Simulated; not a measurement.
# Th2Ag, a composed functional: a self-consistent calculation at fixed positions

Program: an electronic-structure code (development build), plane waves with its own PAW datasets. The cell is a known structure type with other elements put in, at an estimated volume. It was generated, and needn't be a real material.

## Input

Lengths are in Å, energies in eV and positions fractional. Keys for the starting density, mixing and convergence are left out.

```yaml
crystal:
  lattice:
    - [0.0, 3.251003, 0.0]
    - [3.251003, 0.0, 0.0]
    - [1.625501, 1.625501, -7.614042]
  atoms:
    - { symbol: Th, position: [0.324, 0.324, 0.352] }
    - { symbol: Th, position: [0.676, 0.676, 0.648] }
    - { symbol: Ag, position: [0.0, 0.0, 0.0] }
kpoints:
  mp_grid: { grid: [6, 6, 3], shift: [0.0, 0.0, 0.5] }
magnetization:
  spin_polarized: false
scf:
  occupations: { method: fermi_dirac }
  lower_state_search: "off"
hamiltonian:
  pseudopotentials: { kind: paw }
  xc: { exchange: { rpbe: 0.69, rpw86: 0.31 }, correlation: pbe }
basis:
  ecutwfc: 420
```

## Result

- Free energy: -34161.7621 eV per cell, -11387.2540 eV per atom (its zero depends on the PAW datasets)
- Energy extrapolated to zero smearing: -34161.7100 eV per cell
- Valence electrons: 43
- k-points at the start of the run: 34
- Spin: not polarised

Electrons near each atom are the smooth valence density's integral over a sphere (radii in Å: Th 1.40, Ag 1.40). The spheres may overlap, only waves up to 11 Å⁻¹ are summed, and the values aren't ionic charges.

| Atom | Electrons |
|---|---|
| Th 1 | 8.84 |
| Th 2 | 8.84 |
| Ag 3 | 17.95 |

Long-wave Fourier components of the smooth valence density, as the integral over the cell of the density times exp(-iG·r), in electrons:

| h k l | d, Å | Re | Im |
|---|---|---|---|
| 0 0 1 | 7.614 | 5.82 | 0.00 |
| 0 0 2 | 3.807 | 11.6 | 0.00 |
| 0 1 0 | 3.179 | 9.40 | 0.00 |
| 0 1 1 | 3.179 | 9.39 | 0.00 |
| 1 0 0 | 3.179 | 9.40 | 0.00 |
| 1 0 1 | 3.179 | 9.39 | 0.00 |
| 0 1 2 | 2.738 | 17.7 | 0.00 |
| 0 1 -1 | 2.738 | 17.7 | 0.00 |
| 1 0 2 | 2.738 | 17.7 | 0.00 |
| 1 0 -1 | 2.738 | 17.7 | 0.00 |
| 0 0 3 | 2.538 | 15.7 | 0.00 |
| 1 1 1 | 2.299 | 13.6 | 0.00 |
| 1 -1 0 | 2.299 | 13.6 | 0.00 |
| 0 1 3 | 2.223 | 7.20 | 0.00 |

This state isn't known to be the ground state.
